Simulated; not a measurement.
# Hg2Ce2Cs2Se6, PBE: a self-consistent calculation at fixed positions

Program: an electronic-structure code (development build), plane waves with its own PAW datasets. The cell matches entry 4313797 of the Crystallography Open Database, at 1.014 times its volume per atom.

## Input

Lengths are in Å, energies in eV and positions fractional. Keys for the starting density, mixing and convergence are left out.

```yaml
crystal:
  lattice:
    - [4.391727, 0.0, 0.0]
    - [2.195863, -7.918649, 0.0]
    - [0.0, 0.0, -11.367921]
  atoms:
    - { symbol: Hg, position: [0.45588, 0.08824, 0.75] }
    - { symbol: Hg, position: [0.54412, 0.91176, 0.25] }
    - { symbol: Ce, position: [0.0, 0.0, 0.0] }
    - { symbol: Ce, position: [0.0, 0.0, 0.5] }
    - { symbol: Cs, position: [0.74296, 0.51408, 0.75] }
    - { symbol: Cs, position: [0.25704, 0.48592, 0.25] }
    - { symbol: Se, position: [0.37457, 0.25086, 0.94952] }
    - { symbol: Se, position: [0.62543, 0.74914, 0.44952] }
    - { symbol: Se, position: [0.62543, 0.74914, 0.05048] }
    - { symbol: Se, position: [0.37457, 0.25086, 0.55048] }
    - { symbol: Se, position: [0.06201, 0.87598, 0.75] }
    - { symbol: Se, position: [0.93799, 0.12402, 0.25] }
kpoints:
  mp_grid: { grid: [4, 3, 2], shift: [0.0, 0.0, 0.0] }
magnetization:
  spin_polarized: false
scf:
  occupations: { method: fermi_dirac }
  lower_state_search: "off"
hamiltonian:
  pseudopotentials: { kind: paw }
  xc: pbe
basis:
  ecutwfc: 420
```

## Result

- Free energy: -84948.7013 eV per cell, -7079.0584 eV per atom (its zero depends on the PAW datasets)
- Energy extrapolated to zero smearing: -84948.3755 eV per cell
- Valence electrons: 178
- k-points at the start of the run: 14
- Spin: not polarised

Electrons near each atom are the smooth valence density's integral over a sphere (radii in Å: Hg 1.40, Ce 1.40, Cs 1.40, Se 1.40). The spheres may overlap, only waves up to 11 Å⁻¹ are summed, and the values aren't ionic charges.

| Atom | Electrons |
|---|---|
| Hg 1 | 18.62 |
| Hg 2 | 18.62 |
| Ce 3 | 9.27 |
| Ce 4 | 9.27 |
| Cs 5 | 6.69 |
| Cs 6 | 6.69 |
| Se 7 | 15.04 |
| Se 8 | 15.04 |
| Se 9 | 15.04 |
| Se 10 | 15.04 |
| Se 11 | 15.05 |
| Se 12 | 15.05 |

Long-wave Fourier components of the smooth valence density, as its integral over the cell times exp(-iG·r), in electrons:

| h k l | d, Å | Re | Im |
|---|---|---|---|
| 0 1 0 | 7.919 | 58.0 | 0.00 |
| 0 1 1 | 6.498 | 15.3 | 0.00 |
| 0 1 -1 | 6.498 | -15.3 | 0.00 |
| 0 0 2 | 5.684 | -12.0 | 0.00 |
| 0 1 2 | 4.618 | -20.7 | 0.00 |
| 0 1 -2 | 4.618 | -20.7 | 0.00 |
| 1 0 0 | 4.232 | -28.9 | 0.00 |
| 1 1 0 | 4.232 | -28.9 | 0.00 |
| 1 0 1 | 3.966 | 19.9 | 0.00 |
| 1 0 -1 | 3.966 | -19.9 | 0.00 |
| 1 1 1 | 3.966 | -19.9 | 0.00 |
| 1 1 -1 | 3.966 | 19.9 | 0.00 |
| 0 2 0 | 3.959 | -14.8 | 0.00 |
| 0 2 1 | 3.739 | 2.53 | 0.00 |

This state isn't known to be the ground state.
